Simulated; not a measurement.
# AlK4As2, PBE: a self-consistent calculation at fixed positions

Program: an electronic-structure code (development build), plane waves with its own PAW datasets. The cell is a known structure type with other elements put in, at an estimated volume. It was generated, and needn't be a real material.

## Input

Lengths are in Å, energies in eV and positions fractional. Keys for the starting density, mixing and convergence are left out.

```yaml
crystal:
  lattice:
    - [2.917681, 5.053571, 0.0]
    - [-2.917681, 5.053571, 0.0]
    - [0.0, -3.369044, 8.834142]
  atoms:
    - { symbol: Al, position: [0.0, 0.0, 0.0] }
    - { symbol: K, position: [0.37615, 0.37615, 0.12845] }
    - { symbol: K, position: [0.62385, 0.62385, 0.87155] }
    - { symbol: As, position: [0.07985, 0.07985, 0.23955] }
    - { symbol: As, position: [0.92015, 0.92015, 0.76045] }
    - { symbol: K, position: [0.20833, 0.20833, 0.62499] }
    - { symbol: K, position: [0.79167, 0.79167, 0.37501] }
kpoints:
  mp_grid: { grid: [4, 4, 2], shift: [0.5, 0.5, 0.5] }
magnetization:
  spin_polarized: false
scf:
  occupations: { method: gaussian, width: 0.1827 }
  lower_state_search: "off"
hamiltonian:
  pseudopotentials: { kind: paw }
  xc: pbe
basis:
  ecutwfc: 420
```

## Result

- Free energy: -16402.6281 eV per cell, -2343.2326 eV per atom (its zero depends on the PAW datasets)
- Energy extrapolated to zero smearing: -16402.6078 eV per cell
- Valence electrons: 69
- k-points at the start of the run: 10
- Spin: not polarised

Electrons near each atom are the smooth valence density's integral over a sphere (radii in Å: Al 1.40, K 1.40, As 1.40). The spheres may overlap, only waves up to 11 Å⁻¹ are summed, and the values aren't ionic charges.

| Atom | Electrons |
|---|---|
| Al 1 | 2.63 |
| K 2 | 7.84 |
| K 3 | 7.84 |
| As 4 | 14.16 |
| As 5 | 14.16 |
| K 6 | 7.82 |
| K 7 | 7.82 |

Long-wave Fourier components of the smooth valence density, as its integral over the cell times exp(-iG·r), in electrons:

| h k l | d, Å | Re | Im |
|---|---|---|---|
| 0 0 1 | 8.834 | 4.13 | 0.00 |
| 1 0 0 | 4.964 | 18.1 | 0.00 |
| 0 1 0 | 4.964 | 18.1 | 0.00 |
| 1 1 -1 | 4.964 | 18.1 | 0.00 |
| 1 0 -1 | 4.722 | 3.77 | 0.00 |
| 0 1 -1 | 4.722 | 3.77 | 0.00 |
| 1 1 0 | 4.722 | 3.76 | 0.00 |
| 0 0 2 | 4.417 | -24.0 | 0.00 |
| 1 0 1 | 4.018 | -15.1 | 0.00 |
| 0 1 1 | 4.018 | -15.1 | 0.00 |
| 1 1 -2 | 4.018 | -15.1 | 0.00 |
| 0 1 -2 | 3.658 | 2.52 | 0.00 |
| 1 0 -2 | 3.658 | 2.52 | 0.00 |
| 1 1 1 | 3.658 | 2.52 | 0.00 |

This state isn't known to be the ground state.
